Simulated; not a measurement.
# SnCl6, PBE: a self-consistent calculation at fixed positions

Program: an electronic-structure code (development build), plane waves with its own PAW datasets. The cell is a known structure type with other elements put in, then strained and with its atoms displaced. It was generated, and needn't be a real material.

## Input

Lengths are in Å, energies in eV and positions fractional. Keys for the starting density, mixing and convergence are left out.

```yaml
crystal:
  lattice:
    - [3.305163, 5.571377, 0.077005]
    - [-3.136428, 5.473957, 0.062554]
    - [-3.179475, 1.865762, 5.710351]
  atoms:
    - { symbol: Sn, position: [0.018075, 0.936278, 0.06696] }
    - { symbol: Cl, position: [0.359955, 0.843967, 0.227421] }
    - { symbol: Cl, position: [0.81001, 0.089501, 0.266142] }
    - { symbol: Cl, position: [0.068826, 0.543844, 0.253261] }
    - { symbol: Cl, position: [0.633204, 0.142572, 0.736291] }
    - { symbol: Cl, position: [0.147322, 0.917047, 0.697313] }
    - { symbol: Cl, position: [0.929287, 0.45104, 0.728295] }
kpoints:
  mp_grid: { grid: [4, 4, 3], shift: [0.5, 0.5, 0.5] }
magnetization:
  spin_polarized: false
scf:
  occupations: { method: fermi_dirac }
  lower_state_search: "off"
hamiltonian:
  pseudopotentials: { kind: paw }
  xc: pbe
basis:
  ecutwfc: 420
```

## Result

- Free energy: -12501.0720 eV per cell, -1785.8674 eV per atom (its zero depends on the PAW datasets)
- Energy extrapolated to zero smearing: -12500.8998 eV per cell
- Valence electrons: 56
- k-points at the start of the run: 24
- Spin: not polarised

Electrons near each atom are the smooth valence density's integral over a sphere (radii in Å: Sn 1.40, Cl 1.28). The spheres may overlap, only waves up to 11 Å⁻¹ are summed, and the values aren't ionic charges.

| Atom | Electrons |
|---|---|
| Sn 1 | 13.06 |
| Cl 2 | 6.32 |
| Cl 3 | 6.34 |
| Cl 4 | 6.49 |
| Cl 5 | 6.00 |
| Cl 6 | 5.98 |
| Cl 7 | 6.00 |

Long-wave Fourier components of the smooth valence density, as its integral over the cell times exp(-iG·r), in electrons:

| h k l | d, Å | Re | Im |
|---|---|---|---|
| 0 0 1 | 5.693 | 7.51 | -5.09 |
| 1 0 0 | 5.379 | 19.4 | -0.65 |
| 0 1 1 | 5.241 | 16.6 | 0.72 |
| 1 1 0 | 5.213 | 14.4 | 4.22 |
| 1 1 1 | 4.690 | 11.1 | -1.97 |
| 1 0 -1 | 4.669 | 11.5 | 2.16 |
| 0 1 0 | 4.599 | 14.7 | 4.07 |
| 1 0 1 | 3.431 | 3.25 | -4.26 |
| 0 1 2 | 3.386 | 6.46 | -4.95 |
| 1 1 -1 | 3.336 | 4.18 | 5.54 |
| 2 1 0 | 3.237 | -1.35 | 0.95 |
| 1 -1 -1 | 3.220 | -0.13 | -1.01 |
| 1 2 1 | 3.154 | -2.82 | 0.51 |
| 1 1 2 | 2.938 | 2.70 | -6.45 |

This state isn't known to be the ground state.
